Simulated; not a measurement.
# Ba4I4F4, a composed functional: a self-consistent calculation at fixed positions

Program: an electronic-structure code (development build), plane waves with its own PAW datasets. The cell is a slab in vacuum. It was generated, and needn't be a real material.

## Input

Lengths are in Å, energies in eV and positions fractional. Keys for the starting density, mixing and convergence are left out.

```yaml
crystal:
  lattice:
    - [9.346332, 0.0, 0.0]
    - [2.287454, -6.107567, 0.0]
    - [0.0, 0.0, 22.32808612]
  atoms:
    - { symbol: Ba, position: [0.030397, 0.868378, 0.49515338] }
    - { symbol: Ba, position: [0.888616, 0.481554, 0.61931354] }
    - { symbol: Ba, position: [0.758211, 0.511303, 0.44674712] }
    - { symbol: Ba, position: [0.589968, 0.119699, 0.58062683] }
    - { symbol: I, position: [0.5843, 0.116816, 0.42365407] }
    - { symbol: I, position: [0.437395, 0.701001, 0.54849376] }
    - { symbol: I, position: [0.331594, 0.734698, 0.38068646] }
    - { symbol: I, position: [0.180829, 0.327325, 0.515963] }
    - { symbol: F, position: [0.967522, 0.654756, 0.40184694] }
    - { symbol: F, position: [0.824909, 0.244851, 0.5322633] }
    - { symbol: F, position: [0.965249, 0.131254, 0.39874924] }
    - { symbol: F, position: [0.819226, 0.752998, 0.52947538] }
kpoints:
  mp_grid: { grid: [2, 3, 1], shift: [0.5, 0.5, 0.0] }
magnetization:
  spin_polarized: false
scf:
  occupations: { method: fermi_dirac }
  lower_state_search: "off"
hamiltonian:
  pseudopotentials: { kind: paw }
  xc: { exchange: b88, correlation: lyp }
efield:
  axis: 3
  dipole_correction: true
  amplitude: 0.29
basis:
  ecutwfc: 420
```

## Result

- Free energy: -57255.6166 eV per cell, -4771.3014 eV per atom (its zero depends on the PAW datasets)
- Energy extrapolated to zero smearing: -57255.4726 eV per cell
- Valence electrons: 136
- k-points at the start of the run: 3
- Spin: not polarised

Electrons near each atom are the smooth valence density's integral over a sphere (radii in Å: Ba 1.40, I 1.40, F 0.96). The spheres may overlap, only waves up to 11 Å⁻¹ are summed, and the values aren't ionic charges.

| Atom | Electrons |
|---|---|
| Ba 1 | 7.36 |
| Ba 2 | 7.30 |
| Ba 3 | 7.34 |
| Ba 4 | 7.30 |
| I 5 | 15.07 |
| I 6 | 15.12 |
| I 7 | 14.97 |
| I 8 | 15.12 |
| F 9 | 6.63 |
| F 10 | 6.71 |
| F 11 | 6.61 |
| F 12 | 6.72 |

Long-wave Fourier components of the smooth valence density, as its integral over the cell times exp(-iG·r), in electrons:

| h k l | d, Å | Re | Im |
|---|---|---|---|
| 0 0 1 | 22.328 | -120 | -10.6 |
| 0 0 2 | 11.164 | 78.6 | 14.9 |
| 1 0 0 | 8.753 | -1.72 | 5.63 |
| 1 0 1 | 8.149 | -5.19 | -4.06 |
| 1 0 -1 | 8.149 | 7.18 | -6.75 |
| 0 0 3 | 7.443 | -31.5 | -9.38 |
| 1 0 2 | 6.888 | 7.54 | 4.07 |
| 1 0 -2 | 6.888 | -5.23 | 4.79 |
| 1 1 0 | 6.115 | 2.88 | -2.54 |
| 0 1 0 | 6.108 | -4.76 | 6.60 |
| 1 1 1 | 5.898 | 3.52 | -8.74 |
| 1 1 -1 | 5.898 | -4.87 | 11.2 |
| 0 1 1 | 5.891 | 9.95 | -10.4 |
| 0 1 -1 | 5.891 | -2.01 | 2.73 |

This state isn't known to be the ground state.
